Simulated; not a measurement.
# Ba2MnRhO6, a composed functional: a self-consistent calculation at fixed positions

Program: an electronic-structure code (development build), plane waves with its own PAW datasets. The cell is a known structure type with other elements put in, then strained and with its atoms displaced. It was generated, and needn't be a real material.

## Input

Lengths are in Å, energies in eV and positions fractional. Keys for the starting density, mixing and convergence are left out.

```yaml
crystal:
  lattice:
    - [0.031017, 4.022271, 4.076053]
    - [4.035558, -0.014293, 4.121363]
    - [3.94626, 3.978283, 0.075006]
  atoms:
    - { symbol: Ba, position: [0.246726, 0.252335, 0.25319] }
    - { symbol: Ba, position: [0.7553, 0.752482, 0.743837] }
    - { symbol: Mn, position: [0.002578, 0.989412, 0.0063] }
    - { symbol: Rh, position: [0.500034, 0.505947, 0.499589] }
    - { symbol: O, position: [0.742198, 0.25952, 0.263383] }
    - { symbol: O, position: [0.265794, 0.726106, 0.269396] }
    - { symbol: O, position: [0.265092, 0.732839, 0.743025] }
    - { symbol: O, position: [0.736808, 0.263519, 0.729173] }
    - { symbol: O, position: [0.260229, 0.267783, 0.732406] }
    - { symbol: O, position: [0.744777, 0.728699, 0.26381] }
kpoints:
  mp_grid: { grid: [4, 4, 4], shift: [0.0, 0.5, 0.0] }
magnetization:
  spin_polarized: false
scf:
  occupations: { method: fermi_dirac }
  lower_state_search: "off"
hamiltonian:
  pseudopotentials: { kind: paw }
  xc: { exchange: b88, correlation: none }
basis:
  ecutwfc: 420
```

## Result

- Free energy: -25376.4126 eV per cell, -2537.6413 eV per atom (its zero depends on the PAW datasets)
- Energy extrapolated to zero smearing: -25376.2069 eV per cell
- Valence electrons: 88
- k-points at the start of the run: 32
- Spin: not polarised

Electrons near each atom are the smooth valence density's integral over a sphere (radii in Å: Ba 1.40, Mn 1.40, Rh 1.40, O 0.95). The spheres may overlap, only waves up to 11 Å⁻¹ are summed, and the values aren't ionic charges.

| Atom | Electrons |
|---|---|
| Ba 1 | 7.43 |
| Ba 2 | 7.43 |
| Mn 3 | 14.38 |
| Rh 4 | 17.57 |
| O 5 | 5.68 |
| O 6 | 5.72 |
| O 7 | 5.71 |
| O 8 | 5.70 |
| O 9 | 5.67 |
| O 10 | 5.70 |

Long-wave Fourier components of the smooth valence density, as its integral over the cell times exp(-iG·r), in electrons:

| h k l | d, Å | Re | Im |
|---|---|---|---|
| 0 1 0 | 4.692 | -4.55 | 1.21 |
| 1 1 1 | 4.669 | -3.68 | 0.56 |
| 1 0 0 | 4.622 | -2.96 | -0.16 |
| 0 0 1 | 4.555 | -4.44 | -0.52 |
| 1 1 0 | 4.060 | 24.3 | 0.67 |
| 1 0 1 | 4.007 | 24.4 | -1.11 |
| 0 1 1 | 3.974 | 24.2 | 0.52 |
| 1 2 1 | 2.883 | 17.9 | 0.21 |
| 2 1 1 | 2.863 | 17.7 | -1.00 |
| 1 -1 0 | 2.843 | 17.6 | 0.12 |
| 0 1 -1 | 2.841 | 17.7 | 0.66 |
| 1 1 2 | 2.801 | 17.3 | -0.41 |
| 1 0 -1 | 2.798 | 17.2 | 0.27 |
| 2 2 1 | 2.463 | 1.05 | 1.18 |

This state isn't known to be the ground state.
